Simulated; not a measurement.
# Co2Sb2, PBE +U: a self-consistent calculation at fixed positions

Program: an electronic-structure code (development build), plane waves with its own PAW datasets. The cell is a known structure type with other elements put in, at an estimated volume. It was generated, and needn't be a real material.

## Input

Lengths are in Å, energies in eV and positions fractional. Keys for the starting density, mixing and convergence are left out.

```yaml
crystal:
  lattice:
    - [5.51665208, 2.75832604, 2.75832604]
    - [2.75832604, 5.51665208, 2.75832604]
    - [2.75832604, 2.75832604, 5.51665208]
  atoms:
    - { symbol: Co, position: [0.0, 0.0, 0.0], spin: 4.0 }
    - { symbol: Co, position: [0.5, 0.5, 0.5], spin: 4.0 }
    - { symbol: Sb, position: [0.25, 0.25, 0.25] }
    - { symbol: Sb, position: [0.75, 0.75, 0.75] }
kpoints:
  mp_grid: { grid: [5, 5, 5], shift: [0.0, 0.0, 0.0] }
magnetization:
  spin_polarized: true
scf:
  occupations: { method: fermi_dirac, width: 0.012 }
  lower_state_search: full
hamiltonian:
  pseudopotentials: { kind: paw }
  xc: pbe
  hubbard:
    projectors: all-electron-ortho-atomic
    sites: [{ species: Co, l: d, u_eff: 4.72 }]
basis:
  ecutwfc: 420
```

## Result

- Free energy: -23215.8488 eV per cell, -5803.9622 eV per atom (its zero depends on the PAW datasets)
- Energy extrapolated to zero smearing: -23215.8485 eV per cell
- Valence electrons: 64
- k-points at the start of the run: 63 (the crystal's symmetry wasn't imposed)
- Spin: collinear
- Total spin moment of the cell: about 3.3 μB

Electrons near each atom are the smooth valence density's integral over a sphere (radii in Å: Co 1.39, Sb 1.40). The spheres may overlap, only waves up to 11 Å⁻¹ are summed, and the values aren't ionic charges. The spin moments are the program's own, from other spheres that don't overlap.

| Atom | Electrons | Spin moment, μB |
|---|---|---|
| Co 1 | 16.33 | 1.85 |
| Co 2 | 16.33 | 1.85 |
| Sb 3 | 13.07 | -0.12 |
| Sb 4 | 13.07 | -0.12 |

Long-wave Fourier components of the smooth valence density, as the integral over the cell of the density times exp(-iG·r), in electrons:

| h k l | d, Å | Re | Im |
|---|---|---|---|
| 2 2 2 | 3.185 | 7.35 | 0.00 |
| 0 1 1 | 3.185 | 7.33 | 0.00 |
| 1 0 1 | 3.185 | 7.34 | 0.00 |
| 1 1 0 | 3.185 | 7.33 | 0.00 |
| 1 1 2 | 2.758 | 40.5 | 0.00 |
| 1 2 1 | 2.758 | 40.3 | 0.00 |
| 2 1 1 | 2.758 | 40.5 | 0.00 |
| 2 3 3 | 1.950 | 30.2 | 0.00 |
| 0 1 -1 | 1.950 | 30.2 | 0.00 |
| 1 0 -1 | 1.950 | 30.1 | 0.00 |
| 1 -1 0 | 1.950 | 30.2 | 0.00 |
| 3 2 3 | 1.950 | 30.1 | 0.00 |
| 3 3 2 | 1.950 | 30.2 | 0.00 |
| 1 2 3 | 1.663 | 6.98 | 0.00 |

This state isn't known to be the ground state.
